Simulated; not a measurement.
# CaMg2As2, PBE: a self-consistent calculation at fixed positions

Program: an electronic-structure code (development build), plane waves with its own PAW datasets. The cell matches entry 7221199 of the Crystallography Open Database, at 1.012 times its volume per atom.

## Input

Lengths are in Å, energies in eV and positions fractional. Keys for the starting density, mixing and convergence are left out.

```yaml
crystal:
  lattice:
    - [2.178286, 3.772903, 0.0]
    - [-2.178286, 3.772903, 0.0]
    - [0.0, 0.0, 7.157227]
  atoms:
    - { symbol: Ca, position: [0.0, 0.0, 0.0] }
    - { symbol: Mg, position: [0.3333, 0.3334, 0.6342] }
    - { symbol: Mg, position: [0.6667, 0.6666, 0.3658] }
    - { symbol: As, position: [0.3333, 0.3334, 0.2507] }
    - { symbol: As, position: [0.6667, 0.6666, 0.7493] }
kpoints:
  mp_grid: { grid: [5, 5, 3], shift: [0.0, 0.0, 0.5] }
magnetization:
  spin_polarized: false
scf:
  occupations: { method: cold, width: 0.0322 }
  lower_state_search: "off"
hamiltonian:
  pseudopotentials: { kind: paw }
  xc: pbe
basis:
  ecutwfc: 420
```

## Result

- Free energy: -15381.4697 eV per cell, -3076.2939 eV per atom (its zero depends on the PAW datasets)
- Energy extrapolated to zero smearing: -15381.4697 eV per cell
- Valence electrons: 60
- k-points at the start of the run: 24
- Spin: not polarised

Electrons near each atom are the smooth valence density's integral over a sphere (radii in Å: Ca 1.40, Mg 1.40, As 1.40). The spheres may overlap, only waves up to 11 Å⁻¹ are summed, and the values aren't ionic charges.

| Atom | Electrons |
|---|---|
| Ca 1 | 8.40 |
| Mg 2 | 9.00 |
| Mg 3 | 9.00 |
| As 4 | 14.21 |
| As 5 | 14.21 |

Long-wave Fourier components of the smooth valence density, as its integral over the cell times exp(-iG·r), in electrons:

| h k l | d, Å | Re | Im |
|---|---|---|---|
| 0 0 1 | 7.157 | -3.61 | 0.00 |
| 1 0 0 | 3.773 | -12.8 | 0.00 |
| 1 1 0 | 3.773 | -12.8 | 0.00 |
| 0 1 0 | 3.773 | -12.8 | 0.00 |
| 0 0 2 | 3.579 | -17.9 | 0.00 |
| 1 0 1 | 3.338 | 1.83 | 0.00 |
| 1 0 -1 | 3.338 | 20.3 | 0.00 |
| 1 1 1 | 3.338 | 20.3 | 0.00 |
| 1 1 -1 | 3.338 | 1.83 | 0.00 |
| 0 1 1 | 3.338 | 1.84 | 0.00 |
| 0 1 -1 | 3.338 | 20.3 | 0.00 |
| 1 0 2 | 2.596 | 3.49 | 0.00 |
| 1 0 -2 | 2.596 | 26.0 | 0.00 |
| 1 1 2 | 2.596 | 26.0 | 0.00 |

This state isn't known to be the ground state.
